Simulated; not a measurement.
# NiTe2, PBEsol: a self-consistent calculation at fixed positions

Program: an electronic-structure code (development build), plane waves with its own PAW datasets. The cell is a known structure type with other elements put in, then strained and with its atoms displaced. It was generated, and needn't be a real material.

## Input

Lengths are in Å, energies in eV and positions fractional. Keys for the starting density, mixing and convergence are left out.

```yaml
crystal:
  lattice:
    - [3.443098, 2.201364, 0.084239]
    - [3.462653, -2.233233, 0.063427]
    - [-0.100839, -0.023918, -4.928072]
  atoms:
    - { symbol: Ni, position: [0.033576, 0.995721, 0.974348] }
    - { symbol: Te, position: [0.70612, 0.682376, 0.728675] }
    - { symbol: Te, position: [0.318953, 0.323478, 0.263747] }
kpoints:
  mp_grid: { grid: [5, 5, 4], shift: [0.0, 0.0, 0.0] }
magnetization:
  spin_polarized: false
scf:
  occupations: { method: fermi_dirac }
  lower_state_search: "off"
hamiltonian:
  pseudopotentials: { kind: paw }
  xc: pbesol
basis:
  ecutwfc: 420
```

## Result

- Free energy: -19608.0468 eV per cell, -6536.0156 eV per atom (its zero depends on the PAW datasets)
- Energy extrapolated to zero smearing: -19608.0136 eV per cell
- Valence electrons: 50
- k-points at the start of the run: 51
- Spin: not polarised

Electrons near each atom are the smooth valence density's integral over a sphere (radii in Å: Ni 1.38, Te 1.40). The spheres may overlap, only waves up to 11 Å⁻¹ are summed, and the values aren't ionic charges.

| Atom | Electrons |
|---|---|
| Ni 1 | 17.52 |
| Te 2 | 14.00 |
| Te 3 | 13.98 |

Long-wave Fourier components of the smooth valence density, as its integral over the cell times exp(-iG·r), in electrons:

| h k l | d, Å | Re | Im |
|---|---|---|---|
| 0 0 1 | 4.925 | 13.0 | 2.50 |
| 0 1 0 | 3.747 | 5.44 | 0.57 |
| 1 0 0 | 3.715 | 6.94 | -2.51 |
| 1 1 0 | 3.450 | -0.26 | -1.23 |
| 1 0 -1 | 3.011 | 30.7 | -6.82 |
| 0 1 -1 | 3.003 | 31.1 | -2.57 |
| 0 1 1 | 2.961 | -2.44 | 2.44 |
| 1 0 1 | 2.923 | -2.90 | 0.22 |
| 1 1 -1 | 2.883 | 1.19 | -3.13 |
| 1 1 1 | 2.772 | 26.6 | -1.30 |
| 0 0 2 | 2.462 | -3.49 | 3.15 |
| 1 -1 0 | 2.217 | 24.6 | -3.51 |
| 1 0 -2 | 2.082 | 11.0 | -5.74 |
| 0 1 -2 | 2.071 | 13.1 | -3.34 |

This state isn't known to be the ground state.
